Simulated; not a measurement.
# ZrNi3, PBE with spin-orbit coupling: a self-consistent calculation at fixed positions

Program: an electronic-structure code (development build), plane waves with its own PAW datasets. The cell is a known structure type with other elements put in, at an estimated volume. It was generated, and needn't be a real material.

## Input

Lengths are in Å, energies in eV and positions fractional. Keys for the starting density, mixing and convergence are left out.

```yaml
crystal:
  lattice:
    - [3.735263, 0.0, 0.0]
    - [0.0, 3.735263, 0.0]
    - [0.0, 0.0, 3.735263]
  atoms:
    - { symbol: Zr, position: [0.0, 0.0, 0.0] }
    - { symbol: Ni, position: [0.0, 0.5, 0.5], spin: 2, spin_axis: [0.0, 0.0, 1.0] }
    - { symbol: Ni, position: [0.5, 0.0, 0.5], spin: 2, spin_axis: [0.0, 0.0, 1.0] }
    - { symbol: Ni, position: [0.5, 0.5, 0.0], spin: 2, spin_axis: [0.0, 0.0, 1.0] }
kpoints:
  mp_grid: { grid: [5, 5, 5], shift: [0.5, 0.5, 0.5] }
magnetization:
  noncollinear: true
  spin_orbit: true
scf:
  occupations: { method: gaussian, width: 0.1566 }
hamiltonian:
  pseudopotentials: { kind: paw_fr }
  xc: pbe
basis:
  ecutwfc: 420
```

## Result

- Free energy: -21706.5587 eV per cell, -5426.6397 eV per atom (its zero depends on the PAW datasets)
- Energy extrapolated to zero smearing: -21706.5447 eV per cell
- Valence electrons: 66
- k-points at the start of the run: 18
- Spin: spinor wavefunctions, with every site's spin moment under 0.01 μB

Electrons near each atom are the smooth valence density's integral over a sphere (radii in Å: Zr 1.40, Ni 1.38). The spheres may overlap, only waves up to 11 Å⁻¹ are summed, and the values aren't ionic charges.

| Atom | Electrons |
|---|---|
| Zr 1 | 10.28 |
| Ni 2 | 17.84 |
| Ni 3 | 17.84 |
| Ni 4 | 17.84 |

Long-wave Fourier components of the smooth valence density, as the integral over the cell of the density times exp(-iG·r), in electrons:

| h k l | d, Å | Re | Im |
|---|---|---|---|
| 0 0 1 | 3.735 | -7.53 | 0.00 |
| 0 1 0 | 3.735 | -7.53 | 0.00 |
| 1 0 0 | 3.735 | -7.53 | 0.00 |
| 0 1 1 | 2.641 | -7.69 | 0.00 |
| 0 1 -1 | 2.641 | -7.69 | 0.00 |
| 1 0 1 | 2.641 | -7.69 | 0.00 |
| 1 0 -1 | 2.641 | -7.69 | 0.00 |
| 1 1 0 | 2.641 | -7.69 | 0.00 |
| 1 -1 0 | 2.641 | -7.69 | 0.00 |
| 1 1 1 | 2.157 | 36.9 | 0.00 |
| 1 1 -1 | 2.157 | 36.9 | 0.00 |
| 1 -1 1 | 2.157 | 36.9 | 0.00 |
| 1 -1 -1 | 2.157 | 36.9 | 0.00 |
| 0 0 2 | 1.868 | 32.2 | 0.00 |

This state isn't known to be the ground state.
